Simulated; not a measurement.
# Br2Bi4O8Yb2, PBE: a self-consistent calculation at fixed positions

Program: an electronic-structure code (development build), plane waves with its own PAW datasets. The cell is a slab in vacuum. It was generated, and needn't be a real material.

## Input

Lengths are in Å, energies in eV and positions fractional. Keys for the starting density, mixing and convergence are left out.

```yaml
crystal:
  lattice:
    - [3.947159, 0.0, 0.0]
    - [-0.106117, 9.244391, 0.0]
    - [0.0, 0.0, 18.046316]
  atoms:
    - { symbol: Br, position: [0.968794, 0.496981, 0.048889] }
    - { symbol: Br, position: [0.973469, 0.504045, 0.272522] }
    - { symbol: Bi, position: [0.477943, 0.731043, 0.163153] }
    - { symbol: Bi, position: [0.470922, 0.738368, 0.372906] }
    - { symbol: Bi, position: [0.474133, 0.269972, 0.168235] }
    - { symbol: Bi, position: [0.443612, 0.267257, 0.372159] }
    - { symbol: O, position: [0.509564, 0.856999, 0.051953] }
    - { symbol: O, position: [0.473208, 0.864783, 0.272718] }
    - { symbol: O, position: [0.970966, 0.853837, 0.164086] }
    - { symbol: O, position: [0.948315, 0.858398, 0.377817] }
    - { symbol: O, position: [0.506262, 0.145646, 0.055246] }
    - { symbol: O, position: [0.455437, 0.137128, 0.268086] }
    - { symbol: O, position: [0.002894, 0.153661, 0.160911] }
    - { symbol: O, position: [0.965267, 0.150519, 0.381688] }
    - { symbol: Yb, position: [0.993928, 0.001562, 0.053864] }
    - { symbol: Yb, position: [0.99048, 0.999115, 0.268371] }
kpoints:
  mp_grid: { grid: [5, 2, 1], shift: [0.5, 0.0, 0.0] }
magnetization:
  spin_polarized: false
scf:
  occupations: { method: fermi_dirac }
  lower_state_search: "off"
hamiltonian:
  pseudopotentials: { kind: paw }
  xc: pbe
basis:
  ecutwfc: 420
```

## Result

- Free energy: -87285.3751 eV per cell, -5455.3359 eV per atom (its zero depends on the PAW datasets)
- Energy extrapolated to zero smearing: -87285.1012 eV per cell
- Valence electrons: 170
- k-points at the start of the run: 6
- Spin: not polarised

Electrons near each atom are the smooth valence density's integral over a sphere (radii in Å: Br 1.40, Bi 1.40, O 0.95, Yb 1.40). The spheres may overlap, only waves up to 11 Å⁻¹ are summed, and the values aren't ionic charges.

| Atom | Electrons |
|---|---|
| Br 1 | 5.94 |
| Br 2 | 6.03 |
| Bi 3 | 12.63 |
| Bi 4 | 12.70 |
| Bi 5 | 12.73 |
| Bi 6 | 12.67 |
| O 7 | 5.52 |
| O 8 | 5.68 |
| O 9 | 5.66 |
| O 10 | 5.58 |
| O 11 | 5.51 |
| O 12 | 5.69 |
| O 13 | 5.67 |
| O 14 | 5.57 |
| Yb 15 | 21.91 |
| Yb 16 | 22.11 |

Long-wave Fourier components of the smooth valence density, as its integral over the cell times exp(-iG·r), in electrons:

| h k l | d, Å | Re | Im |
|---|---|---|---|
| 0 0 1 | 18.046 | 27.1 | -121 |
| 0 1 0 | 9.244 | 55.7 | -0.47 |
| 0 0 2 | 9.023 | -26.2 | -10.6 |
| 0 1 1 | 8.228 | 17.0 | -38.0 |
| 0 1 -1 | 8.228 | 17.8 | 37.7 |
| 0 1 2 | 6.457 | -6.65 | -7.88 |
| 0 1 -2 | 6.457 | -5.84 | 8.17 |
| 0 0 3 | 6.015 | 24.2 | -23.3 |
| 0 1 3 | 5.042 | 17.7 | -1.43 |
| 0 1 -3 | 5.042 | 17.5 | 2.77 |
| 0 2 0 | 4.622 | -3.56 | 1.06 |
| 0 0 4 | 4.512 | -10.5 | -23.9 |
| 0 2 1 | 4.478 | 23.0 | 7.11 |
| 0 2 -1 | 4.478 | 21.2 | -8.70 |

This state isn't known to be the ground state.
